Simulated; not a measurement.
# Hf4Si4Pd4, a composed functional: a self-consistent calculation at fixed positions

Program: an electronic-structure code (development build), plane waves with its own PAW datasets. The cell is strained, with displaced atoms. It was generated, and needn't be a real material.

## Input

Lengths are in Å, energies in eV and positions fractional. Keys for the starting density, mixing and convergence are left out.

```yaml
crystal:
  lattice:
    - [6.724454, -0.041474, 0.034487]
    - [-0.024455, 3.916115, -0.010025]
    - [0.03971, -0.019577, 7.756788]
  atoms:
    - { symbol: Hf, position: [0.023597, 0.224554, 0.148985] }
    - { symbol: Hf, position: [0.492485, 0.733953, 0.649405] }
    - { symbol: Hf, position: [0.551475, 0.268289, 0.304084] }
    - { symbol: Hf, position: [0.966546, 0.708887, 0.799453] }
    - { symbol: Si, position: [0.742066, 0.233874, 0.62377] }
    - { symbol: Si, position: [0.738621, 0.699775, 0.14637] }
    - { symbol: Si, position: [0.259274, 0.265489, 0.861877] }
    - { symbol: Si, position: [0.254586, 0.808876, 0.37743] }
    - { symbol: Pd, position: [0.127804, 0.270719, 0.563363] }
    - { symbol: Pd, position: [0.379914, 0.74746, 0.051413] }
    - { symbol: Pd, position: [0.63001, 0.272789, 0.923462] }
    - { symbol: Pd, position: [0.865038, 0.737792, 0.465687] }
kpoints:
  mp_grid: { grid: [3, 5, 3], shift: [0.0, 0.0, 0.5] }
magnetization:
  spin_polarized: false
scf:
  occupations: { method: fermi_dirac }
  lower_state_search: "off"
hamiltonian:
  pseudopotentials: { kind: paw }
  xc: { exchange: { rpbe: 0.53, rpw86: 0.47 }, correlation: pbesol }
basis:
  ecutwfc: 420
```

## Result

- Free energy: -93718.3300 eV per cell, -7809.8608 eV per atom (its zero depends on the PAW datasets)
- Energy extrapolated to zero smearing: -93718.2810 eV per cell
- Valence electrons: 192
- k-points at the start of the run: 23
- Spin: not polarised

Electrons near each atom are the smooth valence density's integral over a sphere (radii in Å: Hf 1.40, Si 1.40, Pd 1.40). The spheres may overlap, only waves up to 11 Å⁻¹ are summed, and the values aren't ionic charges.

| Atom | Electrons |
|---|---|
| Hf 1 | 23.85 |
| Hf 2 | 24.03 |
| Hf 3 | 24.05 |
| Hf 4 | 23.97 |
| Si 5 | 3.96 |
| Si 6 | 3.77 |
| Si 7 | 3.65 |
| Si 8 | 3.53 |
| Pd 9 | 17.54 |
| Pd 10 | 17.46 |
| Pd 11 | 17.52 |
| Pd 12 | 17.60 |

Long-wave Fourier components of the smooth valence density, as the integral over the cell of the density times exp(-iG·r), in electrons:

| h k l | d, Å | Re | Im |
|---|---|---|---|
| 0 0 1 | 7.756 | -2.28 | 5.51 |
| 1 0 0 | 6.724 | -1.16 | 9.06 |
| 1 0 1 | 5.106 | -0.78 | 2.13 |
| 1 0 -1 | 5.055 | 1.01 | -9.06 |
| 0 1 0 | 3.916 | -11.3 | -0.38 |
| 0 0 2 | 3.878 | -3.58 | -15.1 |
| 0 1 -1 | 3.503 | 45.2 | -2.46 |
| 0 1 1 | 3.489 | -41.3 | -18.1 |
| 1 -1 0 | 3.402 | 2.21 | -0.97 |
| 1 0 2 | 3.374 | -26.3 | -11.0 |
| 1 1 0 | 3.366 | 1.35 | -6.03 |
| 2 0 0 | 3.362 | 60.3 | -7.58 |
| 1 0 -2 | 3.345 | 27.3 | -1.68 |
| 1 -1 1 | 3.127 | -21.8 | -0.88 |

This state isn't known to be the ground state.
